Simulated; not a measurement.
# KCa7F16, r2SCAN: a self-consistent calculation at fixed positions

Program: an electronic-structure code (development build), plane waves with its own PAW datasets. The cell is a crystal's, with a point defect. It was generated, and needn't be a real material.

## Input

Lengths are in Å, energies in eV and positions fractional. Keys for the starting density, mixing and convergence are left out.

```yaml
crystal:
  lattice:
    - [0.0, 5.53789767, 5.53789767]
    - [5.53789767, 0.0, 5.53789767]
    - [5.53789767, 5.53789767, 0.0]
  atoms:
    - { symbol: K, position: [0.0, 0.0, 0.0] }
    - { symbol: Ca, position: [0.0, 0.0, 0.5] }
    - { symbol: Ca, position: [0.0, 0.5, 0.0] }
    - { symbol: Ca, position: [0.0, 0.5, 0.5] }
    - { symbol: Ca, position: [0.5, 0.0, 0.0] }
    - { symbol: Ca, position: [0.5, 0.0, 0.5] }
    - { symbol: Ca, position: [0.5, 0.5, 0.0] }
    - { symbol: Ca, position: [0.5, 0.5, 0.5] }
    - { symbol: F, position: [0.125837082, 0.125837082, 0.125837082], spin: 0.125 }
    - { symbol: F, position: [0.125837082, 0.125837082, 0.622488754], spin: 0.125 }
    - { symbol: F, position: [0.125837082, 0.622488754, 0.125837082], spin: 0.125 }
    - { symbol: F, position: [0.125, 0.625, 0.625] }
    - { symbol: F, position: [0.622488754, 0.125837082, 0.125837082], spin: 0.125 }
    - { symbol: F, position: [0.625, 0.125, 0.625] }
    - { symbol: F, position: [0.625, 0.625, 0.125] }
    - { symbol: F, position: [0.625, 0.625, 0.625] }
    - { symbol: F, position: [0.375, 0.375, 0.375] }
    - { symbol: F, position: [0.375, 0.375, 0.875] }
    - { symbol: F, position: [0.375, 0.875, 0.375] }
    - { symbol: F, position: [0.377511246, 0.874162918, 0.874162918], spin: 0.125 }
    - { symbol: F, position: [0.875, 0.375, 0.375] }
    - { symbol: F, position: [0.874162918, 0.377511246, 0.874162918], spin: 0.125 }
    - { symbol: F, position: [0.874162918, 0.874162918, 0.377511246], spin: 0.125 }
    - { symbol: F, position: [0.874162918, 0.874162918, 0.874162918], spin: 0.125 }
kpoints:
  mp_grid: { grid: [3, 3, 3], shift: [0.0, 0.0, 0.0] }
magnetization:
  spin_polarized: true
scf:
  occupations: { method: gaussian, width: 0.0458 }
hamiltonian:
  pseudopotentials: { kind: paw }
  xc: r2scan
basis:
  ecutwfc: 500
```

## Result

- Free energy: -27297.3555 eV per cell, -1137.3898 eV per atom (its zero depends on the PAW datasets)
- Energy extrapolated to zero smearing: -27297.3445 eV per cell
- Valence electrons: 191
- k-points at the start of the run: 4
- Spin: collinear
- Total spin moment of the cell: about 1.0 μB

Electrons near each atom are the smooth valence density's integral over a sphere (radii in Å: K 1.40, Ca 1.40, F 0.96). The spheres may overlap, only waves up to 11 Å⁻¹ are summed, and the values aren't ionic charges. The spin moments are the program's own, from other spheres that don't overlap.

| Atom | Electrons | Spin moment, μB |
|---|---|---|
| K 1 | 8.06 | 0.01 |
| Ca 2 | 8.43 | 0.00 |
| Ca 3 | 8.43 | 0.00 |
| Ca 4 | 8.43 | 0.00 |
| Ca 5 | 8.43 | 0.00 |
| Ca 6 | 8.43 | 0.00 |
| Ca 7 | 8.43 | 0.00 |
| Ca 8 | 8.42 | 0.00 |
| F 9 | 6.72 | 0.10 |
| F 10 | 6.72 | 0.10 |
| F 11 | 6.72 | 0.10 |
| F 12 | 6.75 | 0.03 |
| F 13 | 6.72 | 0.10 |
| F 14 | 6.75 | 0.03 |
| F 15 | 6.75 | 0.03 |
| F 16 | 6.75 | 0.03 |
| F 17 | 6.75 | 0.03 |
| F 18 | 6.75 | 0.03 |
| F 19 | 6.75 | 0.03 |
| F 20 | 6.72 | 0.10 |
| F 21 | 6.75 | 0.03 |
| F 22 | 6.72 | 0.10 |
| F 23 | 6.72 | 0.10 |
| F 24 | 6.72 | 0.10 |

Long-wave Fourier components of the smooth valence density, as its integral over the cell times exp(-iG·r), in electrons:

| h k l | d, Å | Re | Im |
|---|---|---|---|
| 0 1 0 | 6.395 | -0.90 | 0.00 |
| 1 0 0 | 6.395 | -0.90 | 0.00 |
| 0 0 1 | 6.395 | -0.90 | 0.00 |
| 1 1 1 | 6.395 | -0.90 | 0.00 |
| 0 1 1 | 5.538 | -1.14 | 0.00 |
| 1 0 1 | 5.538 | -1.14 | 0.00 |
| 1 1 0 | 5.538 | -1.14 | 0.00 |
| 0 1 -1 | 3.916 | -0.50 | 0.00 |
| 1 0 -1 | 3.916 | -0.50 | 0.00 |
| 1 1 2 | 3.916 | -0.50 | 0.00 |
| 1 2 1 | 3.916 | -0.50 | 0.00 |
| 1 -1 0 | 3.916 | -0.50 | 0.00 |
| 2 1 1 | 3.916 | -0.50 | 0.00 |
| 0 2 1 | 3.340 | -0.56 | 0.00 |

This state isn't known to be the ground state.
